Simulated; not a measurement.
# AgNMn3Bi2ErSi2, PBE: a self-consistent calculation at fixed positions

Program: an electronic-structure code (development build), plane waves with its own PAW datasets. The cell is a stack of two films. It was generated, and needn't be a real material.

## Input

Lengths are in Å, energies in eV and positions fractional. Keys for the starting density, mixing and convergence are left out.

```yaml
crystal:
  lattice:
    - [4.382552, 0.032821, 0.010727]
    - [-0.032821, -4.38695, 0.025963]
    - [0.025032, -0.060584, 10.205598]
  atoms:
    - { symbol: Ag, position: [0.82578, 0.701347, 0.092381] }
    - { symbol: "N", position: [0.334897, 0.211097, 0.261601] }
    - { symbol: Mn, position: [0.86325, 0.234127, 0.250143] }
    - { symbol: Mn, position: [0.391578, 0.230358, 0.092774] }
    - { symbol: Mn, position: [0.382044, 0.70272, 0.272868] }
    - { symbol: Bi, position: [0.441953, 0.82259, 0.743963] }
    - { symbol: Bi, position: [0.945254, 0.363353, 0.759629] }
    - { symbol: Er, position: [0.961604, 0.844691, 0.426911] }
    - { symbol: Si, position: [0.451392, 0.29064, 0.565365] }
    - { symbol: Si, position: [0.968024, 0.795559, 0.913558] }
kpoints:
  mp_grid: { grid: [4, 4, 2], shift: [0.5, 0.5, 0.5] }
magnetization:
  spin_polarized: false
scf:
  occupations: { method: fermi_dirac }
  lower_state_search: "off"
hamiltonian:
  pseudopotentials: { kind: paw }
  xc: pbe
basis:
  ecutwfc: 420
```

## Result

- Free energy: -57812.3449 eV per cell, -5781.2345 eV per atom (its zero depends on the PAW datasets)
- Energy extrapolated to zero smearing: -57811.9268 eV per cell
- Valence electrons: 129
- k-points at the start of the run: 16
- Spin: not polarised

Electrons near each atom are the smooth valence density's integral over a sphere (radii in Å: Ag 1.40, N 1.02, Mn 1.40, Bi 1.40, Er 1.40, Si 1.40). The spheres may overlap, only waves up to 11 Å⁻¹ are summed, and the values aren't ionic charges.

| Atom | Electrons |
|---|---|
| Ag 1 | 18.48 |
| N 2 | 4.87 |
| Mn 3 | 14.52 |
| Mn 4 | 14.73 |
| Mn 5 | 14.42 |
| Bi 6 | 13.01 |
| Bi 7 | 13.03 |
| Er 8 | 20.15 |
| Si 9 | 3.04 |
| Si 10 | 4.21 |

Long-wave Fourier components of the smooth valence density, as its integral over the cell times exp(-iG·r), in electrons:

| h k l | d, Å | Re | Im |
|---|---|---|---|
| 0 0 1 | 10.205 | 6.17 | -29.6 |
| 0 0 2 | 5.103 | -27.2 | -6.83 |
| 0 1 0 | 4.386 | 3.11 | 14.1 |
| 1 0 0 | 4.382 | 11.6 | 7.22 |
| 0 1 1 | 4.047 | -8.91 | -12.7 |
| 1 0 1 | 4.034 | -8.28 | 1.15 |
| 1 0 -1 | 4.019 | -13.9 | 6.50 |
| 0 1 -1 | 4.013 | -11.6 | -6.07 |
| 0 0 3 | 3.402 | -2.93 | -30.0 |
| 0 1 2 | 3.346 | -4.76 | 19.7 |
| 1 0 2 | 3.333 | 13.4 | 21.7 |
| 1 0 -2 | 3.316 | 7.28 | -9.22 |
| 0 1 -2 | 3.307 | 18.8 | 3.18 |
| 1 -1 0 | 3.124 | 4.35 | -5.48 |

This state isn't known to be the ground state.
